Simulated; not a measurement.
# SbSn2As2, PBE: a self-consistent calculation at fixed positions

Program: an electronic-structure code (development build), plane waves with its own PAW datasets. The cell is a known structure type with other elements put in, at an estimated volume. It was generated, and needn't be a real material.

## Input

Lengths are in Å, energies in eV and positions fractional. Keys for the starting density, mixing and convergence are left out.

```yaml
crystal:
  lattice:
    - [4.098691, 0.0, 0.0]
    - [-2.049345, 3.549573, 0.0]
    - [-2.049345, 1.183188, 9.406383]
  atoms:
    - { symbol: Sb, position: [0.0, 0.0, 0.0] }
    - { symbol: Sn, position: [0.2103, 0.7897, 0.6309] }
    - { symbol: Sn, position: [0.7897, 0.2103, 0.3691] }
    - { symbol: As, position: [0.4074, 0.5926, 0.2222] }
    - { symbol: As, position: [0.5926, 0.4074, 0.7778] }
kpoints:
  mp_grid: { grid: [5, 5, 2], shift: [0.0, 0.0, 0.0] }
magnetization:
  spin_polarized: false
scf:
  occupations: { method: gaussian, width: 0.024 }
  lower_state_search: "off"
hamiltonian:
  pseudopotentials: { kind: paw }
  xc: pbe
basis:
  ecutwfc: 420
```

## Result

- Free energy: -28244.7341 eV per cell, -5648.9468 eV per atom (its zero depends on the PAW datasets)
- Energy extrapolated to zero smearing: -28244.7340 eV per cell
- Valence electrons: 73
- k-points at the start of the run: 18
- Spin: not polarised

Electrons near each atom are the smooth valence density's integral over a sphere (radii in Å: Sb 1.40, Sn 1.40, As 1.40). The spheres may overlap, only waves up to 11 Å⁻¹ are summed, and the values aren't ionic charges.

| Atom | Electrons |
|---|---|
| Sb 1 | 12.82 |
| Sn 2 | 12.17 |
| Sn 3 | 12.17 |
| As 4 | 13.97 |
| As 5 | 13.97 |

Long-wave Fourier components of the smooth valence density, as its integral over the cell times exp(-iG·r), in electrons:

| h k l | d, Å | Re | Im |
|---|---|---|---|
| 0 0 1 | 9.406 | 1.20 | 0.00 |
| 0 0 2 | 4.703 | -13.4 | 0.00 |
| 0 1 0 | 3.522 | -4.00 | 0.00 |
| 1 0 0 | 3.522 | -4.00 | 0.00 |
| 1 -1 -1 | 3.522 | -4.00 | 0.00 |
| 1 0 -1 | 3.442 | 2.52 | 0.00 |
| 1 -1 0 | 3.442 | 2.53 | 0.00 |
| 0 1 1 | 3.442 | 2.52 | 0.00 |
| 0 1 -1 | 3.171 | 4.12 | 0.00 |
| 1 -1 -2 | 3.171 | 4.11 | 0.00 |
| 1 0 1 | 3.171 | 4.12 | 0.00 |
| 0 0 3 | 3.135 | 11.8 | 0.00 |
| 0 1 2 | 3.005 | 43.7 | 0.00 |
| 1 0 -2 | 3.005 | 43.7 | 0.00 |

This state isn't known to be the ground state.
